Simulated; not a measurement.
# Nb2C2Se2, PBE: a self-consistent calculation at fixed positions

Program: an electronic-structure code (development build), plane waves with its own PAW datasets. The cell is a known structure type with other elements put in, at an estimated volume. It was generated, and needn't be a real material.

## Input

Lengths are in Å, energies in eV and positions fractional. Keys for the starting density, mixing and convergence are left out.

```yaml
crystal:
  lattice:
    - [0.0, 0.0, 4.559912]
    - [3.274511, 0.0, 0.0]
    - [1.637255, 5.831126, -2.279956]
  atoms:
    - { symbol: Nb, position: [0.6188, 0.8812, 0.2376] }
    - { symbol: Nb, position: [0.3812, 0.1188, 0.7624] }
    - { symbol: C, position: [0.221, 0.5, 0.0] }
    - { symbol: C, position: [0.779, 0.5, 0.0] }
    - { symbol: Se, position: [0.211, 0.789, 0.422] }
    - { symbol: Se, position: [0.789, 0.211, 0.578] }
kpoints:
  mp_grid: { grid: [4, 6, 3], shift: [0.5, 0.0, 0.5] }
magnetization:
  spin_polarized: false
scf:
  occupations: { method: fermi_dirac }
  lower_state_search: "off"
hamiltonian:
  pseudopotentials: { kind: paw }
  xc: pbe
basis:
  ecutwfc: 420
```

## Result

- Free energy: -20542.3435 eV per cell, -3423.7239 eV per atom (its zero depends on the PAW datasets)
- Energy extrapolated to zero smearing: -20542.3299 eV per cell
- Valence electrons: 66
- k-points at the start of the run: 36
- Spin: not polarised

Electrons near each atom are the smooth valence density's integral over a sphere (radii in Å: Nb 1.40, C 1.06, Se 1.40). The spheres may overlap, only waves up to 11 Å⁻¹ are summed, and the values aren't ionic charges.

| Atom | Electrons |
|---|---|
| Nb 1 | 11.53 |
| Nb 2 | 11.53 |
| C 3 | 3.39 |
| C 4 | 3.39 |
| Se 5 | 15.40 |
| Se 6 | 15.40 |

Long-wave Fourier components of the smooth valence density, as its integral over the cell times exp(-iG·r), in electrons:

| h k l | d, Å | Re | Im |
|---|---|---|---|
| 0 0 1 | 5.831 | -16.4 | 0.00 |
| 1 0 0 | 4.247 | -6.02 | 0.00 |
| 1 0 -1 | 4.247 | -6.02 | 0.00 |
| 0 1 0 | 3.153 | 11.1 | 0.00 |
| 0 1 1 | 3.153 | 11.1 | 0.00 |
| 1 0 1 | 2.958 | -5.37 | 0.00 |
| 1 0 -2 | 2.958 | -5.37 | 0.00 |
| 0 0 2 | 2.916 | 3.44 | 0.00 |
| 1 1 0 | 2.660 | 7.67 | 0.00 |
| 1 -1 -1 | 2.660 | 7.67 | 0.00 |
| 0 1 2 | 2.504 | -23.0 | 0.00 |
| 0 1 -1 | 2.504 | -23.0 | 0.00 |
| 1 1 1 | 2.420 | -17.7 | 0.00 |
| 1 1 -1 | 2.420 | -17.7 | 0.00 |

This state isn't known to be the ground state.
